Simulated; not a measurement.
# Nb2Se4Ag7K2, a composed functional: a self-consistent calculation at fixed positions

Program: an electronic-structure code (development build), plane waves with its own PAW datasets. The system is an isolated atom, molecule or cluster in a periodic box.

## Input

Lengths are in Å, energies in eV and positions fractional. Keys for the starting density, mixing and convergence are left out.

```yaml
crystal:
  lattice:
    - [15.979241, 0.0, 0.0]
    - [0.0, 15.979241, 0.0]
    - [0.0, 0.0, 15.979241]
  atoms:
    - { symbol: Nb, position: [0.620356334, 0.369422628, 0.491601358], spin: 1 }
    - { symbol: Se, position: [0.620356334, 0.495243988, 0.405309918] }
    - { symbol: Ag, position: [0.620356334, 0.371416131, 0.306121323] }
    - { symbol: Ag, position: [0.740712667, 0.5, 0.5] }
    - { symbol: K, position: [0.620356334, 0.714138845, 0.403674095] }
    - { symbol: Ag, position: [0.620356334, 0.371416131, 0.660195592] }
    - { symbol: Se, position: [0.502768196, 0.628956542, 0.579372829] }
    - { symbol: K, position: [0.379643666, 0.285861155, 0.403674095] }
    - { symbol: Ag, position: [0.5, 0.5, 0.5] }
    - { symbol: Ag, position: [0.259287333, 0.5, 0.5] }
    - { symbol: Nb, position: [0.379643666, 0.630577372, 0.491601358], spin: 1 }
    - { symbol: Se, position: [0.379643666, 0.504756012, 0.405309918] }
    - { symbol: Ag, position: [0.379643666, 0.628583869, 0.306121323] }
    - { symbol: Se, position: [0.497231804, 0.371043458, 0.579372829] }
    - { symbol: Ag, position: [0.379643666, 0.628583869, 0.660195592] }
kpoints:
  mp_grid: { grid: [1, 1, 1], shift: [0.0, 0.0, 0.0] }
magnetization:
  spin_polarized: true
scf:
  occupations: { method: gaussian, width: 0.1746 }
hamiltonian:
  pseudopotentials: { kind: paw }
  xc: { exchange: { b88: 0.3, pbe: 0.7 }, correlation: pbe }
basis:
  ecutwfc: 420
```

## Result

- Free energy: -87242.3366 eV per cell, -5816.1558 eV per atom (its zero depends on the PAW datasets)
- Energy extrapolated to zero smearing: -87242.2335 eV per cell
- Valence electrons: 241
- k-points at the start of the run: 1
- Spin: collinear

Electrons near each atom are the smooth valence density's integral over a sphere (radii in Å: Nb 1.40, Se 1.40, Ag 1.40, K 1.40). The spheres may overlap, only waves up to 11 Å⁻¹ are summed, and the values aren't ionic charges. The spin moments are the program's own, from other spheres that don't overlap.

| Atom | Electrons | Spin moment, μB |
|---|---|---|
| Nb 1 | 11.38 | 0.85 |
| Se 2 | 15.29 | -0.03 |
| Ag 3 | 17.97 | -0.03 |
| Ag 4 | 18.00 | 0.03 |
| K 5 | 7.77 | 0.00 |
| Ag 6 | 18.07 | 0.00 |
| Se 7 | 15.29 | -0.01 |
| K 8 | 7.77 | 0.00 |
| Ag 9 | 18.49 | 0.02 |
| Ag 10 | 18.00 | 0.03 |
| Nb 11 | 11.38 | 0.85 |
| Se 12 | 15.29 | -0.03 |
| Ag 13 | 17.97 | -0.03 |
| Se 14 | 15.29 | -0.01 |
| Ag 15 | 18.07 | 0.00 |

Long-wave Fourier components of the smooth valence density, as its integral over the cell times exp(-iG·r), in electrons:

| h k l | d, Å | Re | Im |
|---|---|---|---|
| 0 0 1 | 15.979 | -182 | -17.0 |
| 0 1 0 | 15.979 | -182 | 0.00 |
| 1 0 0 | 15.979 | -161 | 0.00 |
| 0 1 1 | 11.299 | 142 | 12.6 |
| 0 1 -1 | 11.299 | 142 | -12.6 |
| 1 0 1 | 11.299 | 118 | 8.19 |
| 1 0 -1 | 11.299 | 118 | -8.19 |
| 1 1 0 | 11.299 | 155 | 0.00 |
| 1 -1 0 | 11.299 | 78.0 | 0.00 |
| 1 1 1 | 9.226 | -107 | -3.35 |
| 1 1 -1 | 9.226 | -107 | 3.35 |
| 1 -1 1 | 9.226 | -67.9 | -9.26 |
| 1 -1 -1 | 9.226 | -67.9 | 9.26 |
| 0 0 2 | 7.990 | 67.2 | 10.5 |

This state isn't known to be the ground state.
